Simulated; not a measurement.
# Tl2Mg2O8, PBEsol: a self-consistent calculation at fixed positions

Program: an electronic-structure code (development build), plane waves with its own PAW datasets. The cell is a slab in vacuum. It was generated, and needn't be a real material.

## Input

Lengths are in Å, energies in eV and positions fractional. Keys for the starting density, mixing and convergence are left out.

```yaml
crystal:
  lattice:
    - [6.122442, 0.0, 0.0]
    - [-1.556014, -5.213306, 0.0]
    - [0.0, 0.0, 19.57581284]
  atoms:
    - { symbol: Tl, position: [0.738994, 0.817748, 0.57793512] }
    - { symbol: Tl, position: [0.592665, 0.27129, 0.46125434] }
    - { symbol: Mg, position: [0.028779, 0.006616, 0.40785022] }
    - { symbol: Mg, position: [0.173783, 0.550152, 0.52049093] }
    - { symbol: O, position: [0.716372, 0.972924, 0.4123348] }
    - { symbol: O, position: [0.393527, 0.566216, 0.45017209] }
    - { symbol: O, position: [0.336973, 0.035687, 0.4090263] }
    - { symbol: O, position: [0.954913, 0.554576, 0.59214979] }
    - { symbol: O, position: [0.013169, 0.222682, 0.48518047] }
    - { symbol: O, position: [0.350905, 0.395061, 0.56947275] }
    - { symbol: O, position: [0.338653, 0.899226, 0.54886729] }
    - { symbol: O, position: [0.979649, 0.711747, 0.46750198] }
kpoints:
  mp_grid: { grid: [3, 4, 1], shift: [0.0, 0.0, 0.0] }
magnetization:
  spin_polarized: false
scf:
  occupations: { method: fermi_dirac }
hamiltonian:
  pseudopotentials: { kind: paw }
  xc: pbesol
basis:
  ecutwfc: 420
efield:
  axis: 3
  dipole_correction: true
```

## Result

- Free energy: -30880.4040 eV per cell, -2573.3670 eV per atom (its zero depends on the PAW datasets)
- Energy extrapolated to zero smearing: -30880.0840 eV per cell
- Valence electrons: 94
- k-points at the start of the run: 7
- Spin: not polarised

Electrons near each atom are the smooth valence density's integral over a sphere (radii in Å: Tl 1.40, Mg 1.40, O 0.95). The spheres may overlap, only waves up to 11 Å⁻¹ are summed, and the values aren't ionic charges.

| Atom | Electrons |
|---|---|
| Tl 1 | 11.01 |
| Tl 2 | 11.26 |
| Mg 3 | 10.22 |
| Mg 4 | 10.92 |
| O 5 | 5.41 |
| O 6 | 5.33 |
| O 7 | 5.53 |
| O 8 | 5.37 |
| O 9 | 5.44 |
| O 10 | 5.32 |
| O 11 | 5.27 |
| O 12 | 5.44 |

Long-wave Fourier components of the smooth valence density, as its integral over the cell times exp(-iG·r), in electrons:

| h k l | d, Å | Re | Im |
|---|---|---|---|
| 0 0 1 | 19.576 | -85.4 | -3.54 |
| 0 0 2 | 9.788 | 62.3 | 6.09 |
| 0 0 3 | 6.525 | -32.4 | -7.03 |
| 1 0 0 | 5.867 | 4.74 | -3.41 |
| 1 0 1 | 5.620 | -5.57 | 4.35 |
| 1 0 -1 | 5.620 | -2.56 | 3.71 |
| 0 1 0 | 5.213 | 3.42 | 5.09 |
| 0 1 1 | 5.038 | -7.88 | -14.8 |
| 0 1 -1 | 5.038 | 5.22 | 6.70 |
| 1 0 2 | 5.032 | 4.13 | -6.02 |
| 1 0 -2 | 5.032 | 0.68 | -5.11 |
| 0 0 4 | 4.894 | 4.35 | 6.33 |
| 1 -1 0 | 4.606 | 3.47 | 1.74 |
| 0 1 2 | 4.601 | 7.23 | 18.7 |

This state isn't known to be the ground state.
